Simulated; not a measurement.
# Ca4Cd2Sn2, r2SCAN +U: a self-consistent calculation at fixed positions

Program: an electronic-structure code (development build), plane waves with its own PAW datasets. The cell is a known structure type with other elements put in, at an estimated volume. It was generated, and needn't be a real material.

## Input

Lengths are in Å, energies in eV and positions fractional. Keys for the starting density, mixing and convergence are left out.

```yaml
crystal:
  lattice:
    - [5.122404, 0.0, 0.0]
    - [-2.561202, 4.436136, 0.0]
    - [0.0, 0.0, 10.379285]
  atoms:
    - { symbol: Ca, position: [0.3333, 0.6667, 0.4184] }
    - { symbol: Ca, position: [0.6666, 0.3333, 0.9184] }
    - { symbol: Ca, position: [0.3333, 0.6667, 0.0816] }
    - { symbol: Ca, position: [0.6667, 0.3334, 0.5816] }
    - { symbol: Cd, position: [0.0, 0.0, 0.25] }
    - { symbol: Cd, position: [0.0, 0.0, 0.75] }
    - { symbol: Sn, position: [0.3333, 0.6667, 0.75] }
    - { symbol: Sn, position: [0.6666, 0.3333, 0.25] }
kpoints:
  mp_grid: { grid: [4, 4, 2], shift: [0.0, 0.0, 0.0] }
magnetization:
  spin_polarized: false
scf:
  occupations: { method: gaussian, width: 0.01 }
  lower_state_search: "off"
hamiltonian:
  pseudopotentials: { kind: paw }
  xc: r2scan
  hubbard:
    projectors: all-electron-ortho-atomic
    sites: [{ species: Cd, l: d, u_eff: 4.1 }]
basis:
  ecutwfc: 500
```

## Result

- Free energy: -35902.8551 eV per cell, -4487.8569 eV per atom (its zero depends on the PAW datasets)
- Energy extrapolated to zero smearing: -35902.8551 eV per cell
- Valence electrons: 108
- k-points at the start of the run: 20
- Spin: not polarised

Electrons near each atom are the smooth valence density's integral over a sphere (radii in Å: Ca 1.40, Cd 1.40, Sn 1.40). The spheres may overlap, only waves up to 11 Å⁻¹ are summed, and the values aren't ionic charges.

| Atom | Electrons |
|---|---|
| Ca 1 | 8.39 |
| Ca 2 | 8.39 |
| Ca 3 | 8.39 |
| Ca 4 | 8.39 |
| Cd 5 | 18.75 |
| Cd 6 | 18.75 |
| Sn 7 | 12.30 |
| Sn 8 | 12.30 |

Eigenvalues of the Hubbard occupation matrices (for one spin):

- Cd 5 4d: 1.00 1.00 1.00 1.00 1.00
- Cd 6 4d: 1.00 1.00 1.00 1.00 1.00

Long-wave Fourier components of the smooth valence density, as its integral over the cell times exp(-iG·r), in electrons:

| h k l | d, Å | Re | Im |
|---|---|---|---|
| 0 0 2 | 5.190 | -41.3 | 0.00 |
| 0 1 0 | 4.436 | 7.90 | 0.00 |
| 1 0 0 | 4.436 | 7.90 | -0.01 |
| 1 -1 0 | 4.436 | 7.90 | -0.01 |
| 0 1 1 | 4.079 | -6.03 | 0.00 |
| 0 1 -1 | 4.079 | 6.03 | 0.00 |
| 1 0 1 | 4.079 | 6.03 | 0.00 |
| 1 0 -1 | 4.079 | -6.03 | -0.01 |
| 1 -1 1 | 4.079 | -6.03 | 0.00 |
| 1 -1 -1 | 4.079 | 6.03 | 0.00 |
| 0 1 2 | 3.372 | -26.1 | 0.00 |
| 0 1 -2 | 3.372 | -26.1 | 0.00 |
| 1 0 2 | 3.372 | -26.1 | 0.00 |
| 1 0 -2 | 3.372 | -26.1 | 0.00 |

This state isn't known to be the ground state.
